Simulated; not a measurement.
# Mo2O2I2, a composed functional: a self-consistent calculation at fixed positions

Program: an electronic-structure code (development build), plane waves with its own PAW datasets. The cell is a known structure type with other elements put in, at an estimated volume. It was generated, and needn't be a real material.

## Input

Lengths are in Å, energies in eV and positions fractional. Keys for the starting density, mixing and convergence are left out.

```yaml
crystal:
  lattice:
    - [3.724045, 0.0, 0.0]
    - [0.0, 3.724045, 0.0]
    - [0.0, 0.0, 8.780906]
  atoms:
    - { symbol: Mo, position: [0.0, 0.5, 0.125], spin: 2.0 }
    - { symbol: Mo, position: [0.5, 0.0, 0.875], spin: -2.0 }
    - { symbol: O, position: [0.0, 0.0, 0.0], spin: 0.0 }
    - { symbol: O, position: [0.5, 0.5, 0.0], spin: 0.0 }
    - { symbol: I, position: [0.0, 0.5, 0.68], spin: 0.0 }
    - { symbol: I, position: [0.5, 0.0, 0.32], spin: 0.0 }
kpoints:
  mp_grid: { grid: [5, 5, 2], shift: [0, 0, 0] }
magnetization:
  spin_polarized: true
scf:
  occupations: { method: fermi_dirac }
hamiltonian:
  pseudopotentials: { kind: paw }
  xc: { exchange: pbesol, correlation: pbesol, exx: { coeff: 0.269 } }
basis:
  ecutwfc: 420
```

## Result

- Free energy: -25878.8054 eV per cell, -4313.1342 eV per atom (its zero depends on the PAW datasets)
- Energy extrapolated to zero smearing: -25878.8053 eV per cell
- Valence electrons: 74
- k-points at the start of the run: 12
- Spin: collinear
- Total spin moment of the cell: about 0.0 μB

Electrons near each atom are the smooth valence density's integral over a sphere (radii in Å: Mo 1.40, O 0.95, I 1.40). The spheres may overlap, only waves up to 11 Å⁻¹ are summed, and the values aren't ionic charges. The spin moments are the program's own, from other spheres that don't overlap.

| Atom | Electrons | Spin moment, μB |
|---|---|---|
| Mo 1 | 12.37 | 0.60 |
| Mo 2 | 12.37 | -0.60 |
| O 3 | 5.72 | 0.00 |
| O 4 | 5.72 | 0.00 |
| I 5 | 15.11 | -0.06 |
| I 6 | 15.11 | 0.06 |

Long-wave Fourier components of the smooth valence density, as its integral over the cell times exp(-iG·r), in electrons:

| h k l | d, Å | Re | Im |
|---|---|---|---|
| 0 0 1 | 8.781 | 16.3 | 0.00 |
| 0 0 2 | 4.391 | -6.02 | 0.00 |
| 0 1 1 | 3.429 | 0.00 | -8.17 |
| 0 1 -1 | 3.429 | 0.00 | 8.17 |
| 1 0 1 | 3.429 | 0.00 | 8.17 |
| 1 0 -1 | 3.429 | 0.00 | -8.17 |
| 0 0 3 | 2.927 | 17.7 | 0.00 |
| 0 1 2 | 2.840 | 0.00 | 29.0 |
| 0 1 -2 | 2.840 | 0.00 | -29.0 |
| 1 0 2 | 2.840 | 0.00 | -29.0 |
| 1 0 -2 | 2.840 | 0.00 | 29.0 |
| 1 1 0 | 2.633 | -23.3 | 0.00 |
| 1 -1 0 | 2.633 | -23.3 | 0.00 |
| 1 1 1 | 2.522 | 6.14 | 0.00 |

This state isn't known to be the ground state.
